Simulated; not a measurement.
# NiF6Pt, r2SCAN +U: a self-consistent calculation at fixed positions

Program: an electronic-structure code (development build), plane waves with its own PAW datasets. The cell matches entry 1536617 of the Crystallography Open Database, at 0.982 times its volume per atom.

## Input

Lengths are in Å, energies in eV and positions fractional. Keys for the starting density, mixing and convergence are left out.

```yaml
crystal:
  lattice:
    - [2.4501264, 1.41458271, 4.53248535]
    - [-2.4501264, 1.41458271, 4.53248535]
    - [0.0, -2.82916543, 4.53248535]
  atoms:
    - { symbol: Ni, position: [0.5, 0.5, 0.5], spin: 2.0 }
    - { symbol: F, position: [0.242, 0.627, 0.882], spin: 0.0 }
    - { symbol: F, position: [0.882, 0.242, 0.627], spin: 0.0 }
    - { symbol: F, position: [0.627, 0.882, 0.242], spin: 0.0 }
    - { symbol: F, position: [0.758, 0.373, 0.118], spin: 0.0 }
    - { symbol: F, position: [0.118, 0.758, 0.373], spin: 0.0 }
    - { symbol: F, position: [0.373, 0.118, 0.758], spin: 0.0 }
    - { symbol: Pt, position: [0.0, 0.0, 0.0], spin: 0.0 }
kpoints:
  mp_grid: { grid: [5, 5, 5], shift: [0.0, 0.0, 0.0] }
magnetization:
  spin_polarized: true
scf:
  occupations: { method: fermi_dirac }
hamiltonian:
  pseudopotentials: { kind: paw }
  xc: r2scan
  hubbard:
    projectors: all-electron-ortho-atomic
    sites: [{ species: Ni, l: d, u_eff: 6.81 }]
total_charge: 2
basis:
  ecutwfc: 500
```

## Result

- Free energy: -23246.1662 eV per cell, -2905.7708 eV per atom (its zero depends on the PAW datasets)
- Energy extrapolated to zero smearing: -23246.0925 eV per cell
- Valence electrons: 76
- k-points at the start of the run: 23
- Spin: collinear
- Total spin moment of the cell: about 0.0 μB

Electrons near each atom are the smooth valence density's integral over a sphere (radii in Å: Ni 1.38, F 0.96, Pt 1.40). The spheres may overlap, only waves up to 11 Å⁻¹ are summed, and the values aren't ionic charges. The spin moments are the program's own, from other spheres that don't overlap.

| Atom | Electrons | Spin moment, μB |
|---|---|---|
| Ni 1 | 17.63 | 1.73 |
| F 2 | 6.67 | -0.15 |
| F 3 | 6.67 | -0.15 |
| F 4 | 6.67 | -0.15 |
| F 5 | 6.67 | -0.15 |
| F 6 | 6.67 | -0.15 |
| F 7 | 6.67 | -0.15 |
| Pt 8 | 17.53 | -0.65 |

Eigenvalues of the Hubbard occupation matrices (spin up; spin down):

- Ni 1 3d: 0.97 0.97 0.99 0.99 0.99; 0.06 0.06 0.99 0.99 1.00

Long-wave Fourier components of the smooth valence density, as its integral over the cell times exp(-iG·r), in electrons:

| h k l | d, Å | Re | Im |
|---|---|---|---|
| 1 1 1 | 4.532 | -1.51 | 0.00 |
| 0 0 1 | 4.051 | -0.98 | 0.00 |
| 0 1 0 | 4.051 | -0.98 | 0.00 |
| 1 0 0 | 4.051 | -0.98 | 0.00 |
| 0 1 1 | 3.600 | 30.6 | 0.00 |
| 1 1 0 | 3.600 | 30.6 | 0.00 |
| 1 0 1 | 3.600 | 30.6 | 0.00 |
| 1 2 1 | 2.653 | 17.8 | 0.00 |
| 1 1 2 | 2.653 | 17.8 | 0.00 |
| 2 1 1 | 2.653 | 17.8 | 0.00 |
| 0 1 -1 | 2.450 | 7.08 | 0.00 |
| 1 0 -1 | 2.450 | 7.08 | 0.00 |
| 1 -1 0 | 2.450 | 7.08 | 0.00 |
| 1 2 2 | 2.290 | -4.54 | 0.00 |

This state isn't known to be the ground state.
